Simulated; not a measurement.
# LaRh8, r2SCAN: a self-consistent calculation at fixed positions

Program: an electronic-structure code (development build), plane waves with its own PAW datasets. The system is an isolated atom, molecule or cluster in a periodic box.

## Input

Lengths are in Å, energies in eV and positions fractional. Keys for the starting density, mixing and convergence are left out.

```yaml
crystal:
  lattice:
    - [11.312096, 0.0, 0.0]
    - [0.0, 11.312096, 0.0]
    - [0.0, 0.0, 11.312096]
  atoms:
    - { symbol: La, position: [0.5, 0.5, 0.5] }
    - { symbol: Rh, position: [0.669124679, 0.5, 0.330875321] }
    - { symbol: Rh, position: [0.330875321, 0.669124679, 0.5] }
    - { symbol: Rh, position: [0.330875321, 0.330875321, 0.5] }
    - { symbol: Rh, position: [0.669124679, 0.5, 0.669124679] }
    - { symbol: Rh, position: [0.330875321, 0.5, 0.330875321] }
    - { symbol: Rh, position: [0.330875321, 0.5, 0.669124679] }
    - { symbol: Rh, position: [0.5, 0.669124679, 0.669124679] }
    - { symbol: Rh, position: [0.669124679, 0.330875321, 0.5] }
kpoints:
  mp_grid: { grid: [1, 1, 1], shift: [0.0, 0.0, 0.0] }
magnetization:
  spin_polarized: false
scf:
  occupations: { method: fermi_dirac, width: 0.0301 }
  lower_state_search: "off"
hamiltonian:
  pseudopotentials: { kind: paw }
  xc: r2scan
basis:
  ecutwfc: 500
```

## Result

- Free energy: -57561.8989 eV per cell, -6395.7665 eV per atom (its zero depends on the PAW datasets)
- Energy extrapolated to zero smearing: -57561.8548 eV per cell
- Valence electrons: 147
- k-points at the start of the run: 1
- Spin: not polarised

Electrons near each atom are the smooth valence density's integral over a sphere (radii in Å: La 1.40, Rh 1.40). The spheres may overlap, only waves up to 11 Å⁻¹ are summed, and the values aren't ionic charges.

| Atom | Electrons |
|---|---|
| La 1 | 8.71 |
| Rh 2 | 15.96 |
| Rh 3 | 16.03 |
| Rh 4 | 16.00 |
| Rh 5 | 15.98 |
| Rh 6 | 15.99 |
| Rh 7 | 16.01 |
| Rh 8 | 16.06 |
| Rh 9 | 15.99 |

Long-wave Fourier components of the smooth valence density, as its integral over the cell times exp(-iG·r), in electrons:

| h k l | d, Å | Re | Im |
|---|---|---|---|
| 0 0 1 | 11.312 | -99.5 | 14.3 |
| 0 1 0 | 11.312 | -108 | -0.04 |
| 1 0 0 | 11.312 | -82.5 | -14.3 |
| 0 1 1 | 7.999 | 55.3 | 0.27 |
| 0 1 -1 | 7.999 | 79.5 | 13.9 |
| 1 0 1 | 7.999 | 55.3 | -0.01 |
| 1 0 -1 | 7.999 | 55.2 | 27.6 |
| 1 1 0 | 7.999 | 71.4 | -0.26 |
| 1 -1 0 | 7.999 | 47.2 | 13.8 |
| 1 1 1 | 6.531 | -37.7 | 0.05 |
| 1 1 -1 | 6.531 | -61.0 | -13.1 |
| 1 -1 1 | 6.531 | -37.8 | -0.02 |
| 1 -1 -1 | 6.531 | -14.6 | -13.1 |
| 0 0 2 | 5.656 | 13.9 | -12.6 |

This state isn't known to be the ground state.
